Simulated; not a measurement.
# NbN, a composed functional: a self-consistent calculation at fixed positions

Program: an electronic-structure code (development build), plane waves with its own PAW datasets. The cell matches entry 1537803 of the Crystallography Open Database, at 1.026 times its volume per atom.

## Input

Lengths are in Å, energies in eV and positions fractional. Keys for the starting density, mixing and convergence are left out.

```yaml
crystal:
  lattice:
    - [0.0, 2.206257, 2.206257]
    - [2.206257, 0.0, 2.206257]
    - [2.206257, 2.206257, 0.0]
  atoms:
    - { symbol: Nb, position: [0.5, 0.5, 0.5], spin: 1.0 }
    - { symbol: "N", position: [0.0, 0.0, 0.0] }
kpoints:
  mp_grid: { grid: [7, 7, 7], shift: [0, 0, 0] }
magnetization:
  spin_polarized: true
scf:
  occupations: { method: fermi_dirac, width: 0.0213 }
hamiltonian:
  pseudopotentials: { kind: paw }
  xc: { preset: r2scan0, exx: 0.312 }
basis:
  ecutwfc: 500
```

## Result

- Free energy: -4948.9119 eV per cell, -2474.4560 eV per atom (its zero depends on the PAW datasets)
- Energy extrapolated to zero smearing: -4948.9116 eV per cell
- Valence electrons: 18
- k-points at the start of the run: 20
- Spin: collinear
- Total spin moment of the cell: about -0.2 μB

Electrons near each atom are the smooth valence density's integral over a sphere (radii in Å: Nb 1.40, N 1.02). The spheres may overlap, only waves up to 11 Å⁻¹ are summed, and the values aren't ionic charges. The spin moments are the program's own, from other spheres that don't overlap.

| Atom | Electrons | Spin moment, μB |
|---|---|---|
| Nb 1 | 11.64 | -0.10 |
| N 2 | 5.14 | -0.01 |

Long-wave Fourier components of the smooth valence density, as its integral over the cell times exp(-iG·r), in electrons:

| h k l | d, Å | Re | Im |
|---|---|---|---|
| 0 0 1 | 2.548 | -2.53 | 0.00 |
| 0 1 0 | 2.548 | -2.53 | 0.00 |
| 1 0 0 | 2.548 | -2.53 | 0.00 |
| 1 1 1 | 2.548 | -2.53 | 0.00 |
| 0 1 1 | 2.206 | 6.83 | 0.00 |
| 1 0 1 | 2.206 | 6.83 | 0.00 |
| 1 1 0 | 2.206 | 6.83 | 0.00 |
| 0 1 -1 | 1.560 | 3.18 | 0.00 |
| 1 0 -1 | 1.560 | 3.18 | 0.00 |
| 1 1 2 | 1.560 | 3.18 | 0.00 |
| 1 2 1 | 1.560 | 3.18 | 0.00 |
| 1 -1 0 | 1.560 | 3.18 | 0.00 |
| 2 1 1 | 1.560 | 3.18 | 0.00 |
| 0 1 2 | 1.330 | -0.45 | 0.00 |

This state isn't known to be the ground state.
